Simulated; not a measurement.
# B4Ru2, PBE: a self-consistent calculation at fixed positions

Program: an electronic-structure code (development build), plane waves with its own PAW datasets. The cell matches entry 1510818 of the Crystallography Open Database, at 1.009 times its volume per atom.

## Input

Lengths are in Å, energies in eV and positions fractional. Keys for the starting density, mixing and convergence are left out.

```yaml
crystal:
  lattice:
    - [4.658359, 0.0, 0.0]
    - [0.0, 2.87324, 0.0]
    - [0.0, 0.0, 4.056634]
  atoms:
    - { symbol: B, position: [0.059, 0.25, 0.639] }
    - { symbol: B, position: [0.441, 0.25, 0.639] }
    - { symbol: B, position: [0.559, 0.75, 0.361] }
    - { symbol: B, position: [0.941, 0.75, 0.361] }
    - { symbol: Ru, position: [0.25, 0.25, 0.1508] }
    - { symbol: Ru, position: [0.75, 0.75, 0.8492] }
kpoints:
  mp_grid: { grid: [4, 6, 5], shift: [0.0, 0.5, 0.5] }
magnetization:
  spin_polarized: false
scf:
  occupations: { method: fermi_dirac }
  lower_state_search: "off"
hamiltonian:
  pseudopotentials: { kind: paw }
  xc: pbe
basis:
  ecutwfc: 420
```

## Result

- Free energy: -12382.7464 eV per cell, -2063.7911 eV per atom (its zero depends on the PAW datasets)
- Energy extrapolated to zero smearing: -12382.7178 eV per cell
- Valence electrons: 44
- k-points at the start of the run: 27
- Spin: not polarised

Electrons near each atom are the smooth valence density's integral over a sphere (radii in Å: B 1.15, Ru 1.40). The spheres may overlap, only waves up to 11 Å⁻¹ are summed, and the values aren't ionic charges.

| Atom | Electrons |
|---|---|
| B 1 | 3.30 |
| B 2 | 3.30 |
| B 3 | 3.30 |
| B 4 | 3.30 |
| Ru 5 | 15.73 |
| Ru 6 | 15.73 |

Long-wave Fourier components of the smooth valence density, as its integral over the cell times exp(-iG·r), in electrons:

| h k l | d, Å | Re | Im |
|---|---|---|---|
| 0 0 1 | 4.057 | 8.92 | 0.00 |
| 1 0 1 | 3.059 | -14.4 | 0.00 |
| 1 0 -1 | 3.059 | 14.4 | 0.00 |
| 1 1 0 | 2.446 | -16.8 | 0.00 |
| 1 -1 0 | 2.446 | 16.8 | 0.00 |
| 0 1 1 | 2.345 | -9.33 | 0.00 |
| 0 1 -1 | 2.345 | 9.33 | 0.00 |
| 2 0 0 | 2.329 | -12.1 | 0.00 |
| 1 1 1 | 2.094 | -6.57 | 0.00 |
| 1 1 -1 | 2.094 | -6.57 | 0.00 |
| 1 -1 1 | 2.094 | 6.57 | 0.00 |
| 1 -1 -1 | 2.094 | 6.57 | 0.00 |
| 0 0 2 | 2.028 | -4.35 | 0.00 |
| 2 0 1 | 2.020 | -7.73 | 0.00 |

This state isn't known to be the ground state.
